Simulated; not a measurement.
# Tl3Pt3, r2SCANh: a self-consistent calculation at fixed positions

Program: an electronic-structure code (development build), plane waves with its own PAW datasets. The cell is strained, with displaced atoms. It was generated, and needn't be a real material.

## Input

Lengths are in Å, energies in eV and positions fractional. Keys for the starting density, mixing and convergence are left out.

```yaml
crystal:
  lattice:
    - [2.79631, 4.861882, 0.002554]
    - [-2.811919, 4.870894, 0.003296]
    - [-0.000614, 0.002796, 4.646626]
  atoms:
    - { symbol: Tl, position: [0.465462, 0.51842, 0.949854] }
    - { symbol: Tl, position: [0.544648, 0.957193, 0.014742] }
    - { symbol: Tl, position: [0.003872, 0.515435, 0.991926] }
    - { symbol: Pt, position: [0.028823, 0.003776, 0.027745] }
    - { symbol: Pt, position: [0.315419, 0.346498, 0.48965] }
    - { symbol: Pt, position: [0.649848, 0.649978, 0.487137] }
kpoints:
  mp_grid: { grid: [2, 2, 2], shift: [0, 0, 0] }
magnetization:
  spin_polarized: false
scf:
  occupations: { method: fermi_dirac, width: 0.0459 }
hamiltonian:
  pseudopotentials: { kind: paw }
  xc: r2scanh
basis:
  ecutwfc: 500
```

## Result

The hybrid ran on the mesh above. Its free energy and density were then corrected to a 4×4×4 mesh, by adding the change that an r2SCAN run showed between the two meshes.

- Free energy: -71973.9149 eV per cell, -11995.6525 eV per atom (its zero depends on the PAW datasets)
- Valence electrons: 93
- k-points at the start of the run: 8
- Spin: not polarised

Electrons near each atom are the smooth valence density's integral over a sphere (radii in Å: Tl 1.40, Pt 1.40). The spheres may overlap, only waves up to 11 Å⁻¹ are summed, and the values aren't ionic charges.

| Atom | Electrons |
|---|---|
| Tl 1 | 11.66 |
| Tl 2 | 11.60 |
| Tl 3 | 11.65 |
| Pt 4 | 16.97 |
| Pt 5 | 16.94 |
| Pt 6 | 16.98 |

Long-wave Fourier components of the smooth valence density, as its integral over the cell times exp(-iG·r), in electrons:

| h k l | d, Å | Re | Im |
|---|---|---|---|
| 1 1 0 | 4.866 | -7.65 | -2.16 |
| 0 1 0 | 4.866 | -12.4 | 4.22 |
| 1 0 0 | 4.853 | -9.26 | -3.89 |
| 0 0 1 | 4.647 | 13.7 | -1.99 |
| 1 1 1 | 3.363 | 12.6 | 1.92 |
| 0 1 1 | 3.362 | 18.1 | -0.95 |
| 0 1 -1 | 3.359 | 18.1 | 8.02 |
| 1 1 -1 | 3.359 | 14.5 | -0.84 |
| 1 0 1 | 3.357 | 17.0 | -2.89 |
| 1 0 -1 | 3.356 | 16.2 | 1.93 |
| 1 2 0 | 2.812 | 23.7 | -2.66 |
| 2 1 0 | 2.804 | 23.0 | -2.19 |
| 1 -1 0 | 2.804 | 24.5 | 5.34 |
| 2 2 0 | 2.433 | 12.7 | -6.42 |

This state isn't known to be the ground state.
